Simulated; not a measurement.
# BaSb2O6, HSE06: a self-consistent calculation at fixed positions

Program: an electronic-structure code (development build), plane waves with its own PAW datasets. The cell is strained, with displaced atoms. It was generated, and needn't be a real material.

## Input

Lengths are in Å, energies in eV and positions fractional. Keys for the starting density, mixing and convergence are left out.

```yaml
crystal:
  lattice:
    - [2.765986, 4.605008, 0.003171]
    - [-2.765209, 4.604559, 0.042609]
    - [-0.042833, 0.028707, 6.060633]
  atoms:
    - { symbol: Ba, position: [0.08292, 0.971148, 0.023254] }
    - { symbol: Sb, position: [0.341043, 0.33116, 0.48895] }
    - { symbol: Sb, position: [0.659098, 0.6779, 0.489259] }
    - { symbol: O, position: [0.436453, 0.608929, 0.342749] }
    - { symbol: O, position: [0.0039, 0.41652, 0.261726] }
    - { symbol: O, position: [0.61255, 0.977129, 0.279347] }
    - { symbol: O, position: [0.960548, 0.644557, 0.703671] }
    - { symbol: O, position: [0.607274, 0.359913, 0.695827] }
    - { symbol: O, position: [0.328466, 0.050752, 0.670173] }
kpoints:
  mp_grid: { grid: [2, 2, 2], shift: [0, 0, 0] }
magnetization:
  spin_polarized: false
scf:
  occupations: { method: fermi_dirac }
hamiltonian:
  pseudopotentials: { kind: paw }
  xc: hse06
basis:
  ecutwfc: 420
```

## Result

The hybrid ran on the mesh above. Its free energy and density were then corrected to a 4×4×3 mesh, by adding the change that a PBE run showed between the two meshes.

- Free energy: -22333.3551 eV per cell, -2481.4839 eV per atom (its zero depends on the PAW datasets)
- Valence electrons: 76
- k-points at the start of the run: 8
- Spin: not polarised

Electrons near each atom are the smooth valence density's integral over a sphere (radii in Å: Ba 1.40, Sb 1.40, O 0.95). The spheres may overlap, only waves up to 11 Å⁻¹ are summed, and the values aren't ionic charges.

| Atom | Electrons |
|---|---|
| Ba 1 | 7.30 |
| Sb 2 | 13.63 |
| Sb 3 | 14.19 |
| O 4 | 6.05 |
| O 5 | 5.63 |
| O 6 | 5.71 |
| O 7 | 5.61 |
| O 8 | 5.69 |
| O 9 | 5.76 |

Long-wave Fourier components of the smooth valence density, as the integral over the cell of the density times exp(-iG·r), in electrons:

| h k l | d, Å | Re | Im |
|---|---|---|---|
| 0 0 1 | 6.060 | -28.7 | -2.88 |
| 1 0 0 | 4.742 | -12.3 | -1.75 |
| 0 1 0 | 4.741 | -9.70 | 1.23 |
| 1 1 0 | 4.605 | -12.6 | -2.17 |
| 0 1 1 | 3.765 | 17.5 | 0.67 |
| 1 0 -1 | 3.748 | 18.1 | -2.77 |
| 1 0 1 | 3.722 | 19.7 | 0.50 |
| 0 1 -1 | 3.703 | 12.7 | -1.05 |
| 1 1 1 | 3.684 | 11.8 | 1.36 |
| 1 1 -1 | 3.649 | 15.8 | -3.15 |
| 0 0 2 | 3.030 | 0.29 | -1.36 |
| 1 -1 0 | 2.765 | 11.7 | -4.62 |
| 2 1 0 | 2.684 | 2.24 | -1.35 |
| 1 2 0 | 2.684 | 8.74 | -2.20 |

This state isn't known to be the ground state.
